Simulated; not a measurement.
# Sb2Be2Na2InTe, LDA: a self-consistent calculation at fixed positions

Program: an electronic-structure code (development build), plane waves with its own PAW datasets. The cell is a stack of two films. It was generated, and needn't be a real material.

## Input

Lengths are in Å, energies in eV and positions fractional. Keys for the starting density, mixing and convergence are left out.

```yaml
crystal:
  lattice:
    - [4.241653, -0.000846, 0.002963]
    - [-2.121559, 3.686313, -0.005547]
    - [0.009152, -0.014496, 13.093688]
  atoms:
    - { symbol: Sb, position: [0.584781, 0.100149, 0.25827] }
    - { symbol: Sb, position: [0.924159, 0.785516, 0.58315] }
    - { symbol: Be, position: [0.604419, 0.152699, 0.580453] }
    - { symbol: Be, position: [0.930061, 0.789677, 0.259986] }
    - { symbol: Na, position: [0.192565, 0.372947, 0.067878] }
    - { symbol: Na, position: [0.312273, 0.467913, 0.432262] }
    - { symbol: In, position: [0.577613, 0.238574, 0.898887] }
    - { symbol: Te, position: [0.220787, 0.609207, 0.761919] }
kpoints:
  mp_grid: { grid: [5, 5, 2], shift: [0.0, 0.5, 0.0] }
magnetization:
  spin_polarized: false
scf:
  occupations: { method: fermi_dirac }
  lower_state_search: "off"
hamiltonian:
  pseudopotentials: { kind: paw }
  xc: lda
basis:
  ecutwfc: 420
```

## Result

- Free energy: -28065.7622 eV per cell, -3508.2203 eV per atom (its zero depends on the PAW datasets)
- Energy extrapolated to zero smearing: -28065.7241 eV per cell
- Valence electrons: 81
- k-points at the start of the run: 26
- Spin: not polarised

Electrons near each atom are the smooth valence density's integral over a sphere (radii in Å: Sb 1.40, Be 1.31, Na 1.40, In 1.40, Te 1.40). The spheres may overlap, only waves up to 11 Å⁻¹ are summed, and the values aren't ionic charges.

| Atom | Electrons |
|---|---|
| Sb 1 | 13.27 |
| Sb 2 | 13.29 |
| Be 3 | 1.73 |
| Be 4 | 1.71 |
| Na 5 | 8.22 |
| Na 6 | 8.30 |
| In 7 | 11.42 |
| Te 8 | 14.09 |

Long-wave Fourier components of the smooth valence density, as its integral over the cell times exp(-iG·r), in electrons:

| h k l | d, Å | Re | Im |
|---|---|---|---|
| 0 0 1 | 13.094 | -3.83 | 7.41 |
| 0 0 2 | 6.547 | -6.99 | 1.86 |
| 0 0 3 | 4.365 | -4.11 | 7.88 |
| 0 1 0 | 3.686 | -8.49 | -4.34 |
| 1 -1 0 | 3.677 | -9.97 | 2.16 |
| 1 0 0 | 3.676 | -5.71 | -9.05 |
| 0 1 -1 | 3.550 | 13.1 | -7.44 |
| 0 1 1 | 3.546 | -15.2 | -27.6 |
| 1 -1 1 | 3.542 | -4.80 | 0.90 |
| 1 0 1 | 3.539 | -2.50 | 7.45 |
| 1 0 -1 | 3.539 | -13.7 | -12.0 |
| 1 -1 -1 | 3.538 | -14.6 | 3.27 |
| 0 0 4 | 3.273 | 6.27 | -9.44 |
| 0 1 -2 | 3.215 | -18.2 | -0.17 |

This state isn't known to be the ground state.
